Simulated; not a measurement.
# ITiPd, r2SCAN: a self-consistent calculation at fixed positions

Program: an electronic-structure code (development build), plane waves with its own PAW datasets. The cell is disordered. It was generated, and needn't be a real material.

## Input

Lengths are in Å, energies in eV and positions fractional. Keys for the starting density, mixing and convergence are left out.

```yaml
crystal:
  lattice:
    - [4.425078, -0.456354, -0.779041]
    - [0.096364, 4.580501, 0.796244]
    - [-0.124769, 0.592726, 4.227556]
  atoms:
    - { symbol: I, position: [0.909644, 0.582511, 0.24724] }
    - { symbol: Ti, position: [0.327068, 0.66745, 0.79036] }
    - { symbol: Pd, position: [0.550715, 0.069078, 0.213995] }
kpoints:
  mp_grid: { grid: [4, 4, 5], shift: [0.0, 0.0, 0.0] }
magnetization:
  spin_polarized: false
scf:
  occupations: { method: cold, width: 0.1158 }
  lower_state_search: "off"
hamiltonian:
  pseudopotentials: { kind: paw }
  xc: r2scan
basis:
  ecutwfc: 500
```

## Result

- Free energy: -17016.9227 eV per cell, -5672.3076 eV per atom (its zero depends on the PAW datasets)
- Energy extrapolated to zero smearing: -17016.9217 eV per cell
- Valence electrons: 47
- k-points at the start of the run: 42
- Spin: not polarised

Electrons near each atom are the smooth valence density's integral over a sphere (radii in Å: I 1.40, Ti 1.40, Pd 1.40). The spheres may overlap, only waves up to 11 Å⁻¹ are summed, and the values aren't ionic charges.

| Atom | Electrons |
|---|---|
| I 1 | 15.15 |
| Ti 2 | 10.54 |
| Pd 3 | 17.19 |

Long-wave Fourier components of the smooth valence density, as its integral over the cell times exp(-iG·r), in electrons:

| h k l | d, Å | Re | Im |
|---|---|---|---|
| 0 1 0 | 4.423 | -2.45 | 8.15 |
| 1 0 0 | 4.407 | -7.24 | 3.37 |
| 0 0 1 | 3.992 | 5.60 | -17.6 |
| 0 1 1 | 3.515 | -4.94 | -4.86 |
| 1 0 -1 | 3.286 | -19.6 | 0.28 |
| 1 -1 0 | 3.198 | -21.2 | -4.42 |
| 1 -1 -1 | 3.072 | 12.7 | -11.4 |
| 1 1 0 | 3.051 | -11.6 | 7.83 |
| 1 0 1 | 2.713 | 10.9 | -1.52 |
| 0 1 -1 | 2.610 | 6.36 | 5.02 |
| 1 1 1 | 2.509 | 5.75 | 23.1 |
| 1 1 -1 | 2.348 | -5.64 | -18.6 |
| 0 2 1 | 2.228 | -7.52 | -14.7 |
| 0 2 0 | 2.211 | 6.42 | -17.6 |

This state isn't known to be the ground state.
